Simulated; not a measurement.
# CuKCe2O2, r2SCAN: a self-consistent calculation at fixed positions

Program: an electronic-structure code (development build), plane waves with its own PAW datasets. The cell is a known structure type with other elements put in, at an estimated volume. It was generated, and needn't be a real material.

## Input

Lengths are in Å, energies in eV and positions fractional. Keys for the starting density, mixing and convergence are left out.

```yaml
crystal:
  lattice:
    - [0.0, 4.641821, 0.0]
    - [4.641821, 0.0, 0.0]
    - [2.320911, 2.320911, -5.8417]
  atoms:
    - { symbol: Cu, position: [0.0, 0.0, 0.0] }
    - { symbol: K, position: [0.581, 0.581, 0.838] }
    - { symbol: Ce, position: [0.266, 0.766, 0.468] }
    - { symbol: Ce, position: [0.766, 0.266, 0.468] }
    - { symbol: O, position: [0.833, 0.833, 0.334] }
    - { symbol: O, position: [0.159, 0.159, 0.682] }
kpoints:
  mp_grid: { grid: [4, 4, 3], shift: [0.0, 0.0, 0.5] }
magnetization:
  spin_polarized: false
scf:
  occupations: { method: fermi_dirac }
  lower_state_search: standard
hamiltonian:
  pseudopotentials: { kind: paw }
  xc: r2scan
basis:
  ecutwfc: 500
```

## Result

- Free energy: -22491.2119 eV per cell, -3748.5353 eV per atom (its zero depends on the PAW datasets)
- Energy extrapolated to zero smearing: -22491.0076 eV per cell
- Valence electrons: 64
- k-points at the start of the run: 17
- Spin: not polarised

Electrons near each atom are the smooth valence density's integral over a sphere (radii in Å: Cu 1.40, K 1.40, Ce 1.40, O 0.95). The spheres may overlap, only waves up to 11 Å⁻¹ are summed, and the values aren't ionic charges.

| Atom | Electrons |
|---|---|
| Cu 1 | 18.75 |
| K 2 | 7.93 |
| Ce 3 | 9.50 |
| Ce 4 | 9.50 |
| O 5 | 5.71 |
| O 6 | 5.64 |

Long-wave Fourier components of the smooth valence density, as its integral over the cell times exp(-iG·r), in electrons:

| h k l | d, Å | Re | Im |
|---|---|---|---|
| 0 0 1 | 5.842 | -1.38 | 2.84 |
| 0 1 0 | 4.314 | 16.3 | 3.19 |
| 0 1 1 | 4.314 | 16.3 | -3.19 |
| 1 0 0 | 4.314 | 16.3 | 3.19 |
| 1 0 1 | 4.314 | 16.3 | -3.19 |
| 1 1 1 | 3.282 | 19.4 | 0.00 |
| 1 -1 0 | 3.282 | 19.4 | 0.00 |
| 0 1 2 | 2.983 | 5.41 | -4.18 |
| 0 1 -1 | 2.983 | 5.41 | 4.18 |
| 1 0 2 | 2.983 | 5.41 | -4.18 |
| 1 0 -1 | 2.983 | 5.41 | 4.18 |
| 0 0 2 | 2.921 | 15.7 | 8.24 |
| 1 1 0 | 2.861 | 21.0 | -5.89 |
| 1 1 2 | 2.861 | 21.0 | 5.89 |

This state isn't known to be the ground state.
